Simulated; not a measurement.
# Mo2Sb2, PBE +U: a self-consistent calculation at fixed positions

Program: an electronic-structure code (development build), plane waves with its own PAW datasets. The cell is a known structure type with other elements put in, at an estimated volume. It was generated, and needn't be a real material.

## Input

Lengths are in Å, energies in eV and positions fractional. Keys for the starting density, mixing and convergence are left out.

```yaml
crystal:
  lattice:
    - [5.72073028, 2.86036514, 2.86036514]
    - [2.86036514, 5.72073028, 2.86036514]
    - [2.86036514, 2.86036514, 5.72073028]
  atoms:
    - { symbol: Mo, position: [0.0, 0.0, 0.0], spin: 3.0 }
    - { symbol: Mo, position: [0.5, 0.5, 0.5], spin: 3.0 }
    - { symbol: Sb, position: [0.25, 0.25, 0.25] }
    - { symbol: Sb, position: [0.75, 0.75, 0.75] }
kpoints:
  mp_grid: { grid: [5, 5, 5], shift: [0.5, 0.5, 0.5] }
magnetization:
  spin_polarized: true
scf:
  occupations: { method: gaussian, width: 0.0552 }
hamiltonian:
  pseudopotentials: { kind: paw }
  xc: pbe
  hubbard:
    projectors: all-electron-ortho-atomic
    sites: [{ species: Mo, l: d, u_eff: 3.83 }]
basis:
  ecutwfc: 420
```

## Result

- Free energy: -22872.5131 eV per cell, -5718.1283 eV per atom (its zero depends on the PAW datasets)
- Energy extrapolated to zero smearing: -22872.5121 eV per cell
- Valence electrons: 58
- k-points at the start of the run: 19
- Spin: collinear
- Total spin moment of the cell: about 6.1 μB

Electrons near each atom are the smooth valence density's integral over a sphere (radii in Å: Mo 1.40, Sb 1.40). The spheres may overlap, only waves up to 11 Å⁻¹ are summed, and the values aren't ionic charges. The spin moments are the program's own, from other spheres that don't overlap.

| Atom | Electrons | Spin moment, μB |
|---|---|---|
| Mo 1 | 12.44 | 2.77 |
| Mo 2 | 12.44 | 2.77 |
| Sb 3 | 13.31 | -0.22 |
| Sb 4 | 13.31 | -0.22 |

Long-wave Fourier components of the smooth valence density, as its integral over the cell times exp(-iG·r), in electrons:

| h k l | d, Å | Re | Im |
|---|---|---|---|
| 1 0 1 | 3.303 | -2.27 | 0.00 |
| 1 1 0 | 3.303 | -2.27 | 0.00 |
| 0 1 1 | 3.303 | -2.27 | 0.00 |
| 2 2 2 | 3.303 | -2.26 | 0.00 |
| 1 1 2 | 2.860 | 31.7 | 0.00 |
| 1 2 1 | 2.860 | 31.7 | 0.00 |
| 2 1 1 | 2.860 | 31.7 | 0.00 |
| 0 1 -1 | 2.023 | 20.9 | 0.00 |
| 1 0 -1 | 2.023 | 20.9 | 0.00 |
| 1 -1 0 | 2.023 | 20.9 | 0.00 |
| 3 2 3 | 2.023 | 20.9 | 0.00 |
| 3 3 2 | 2.023 | 20.9 | 0.00 |
| 2 3 3 | 2.023 | 20.9 | 0.00 |
| 0 0 2 | 1.725 | -3.07 | 0.00 |

This state isn't known to be the ground state.
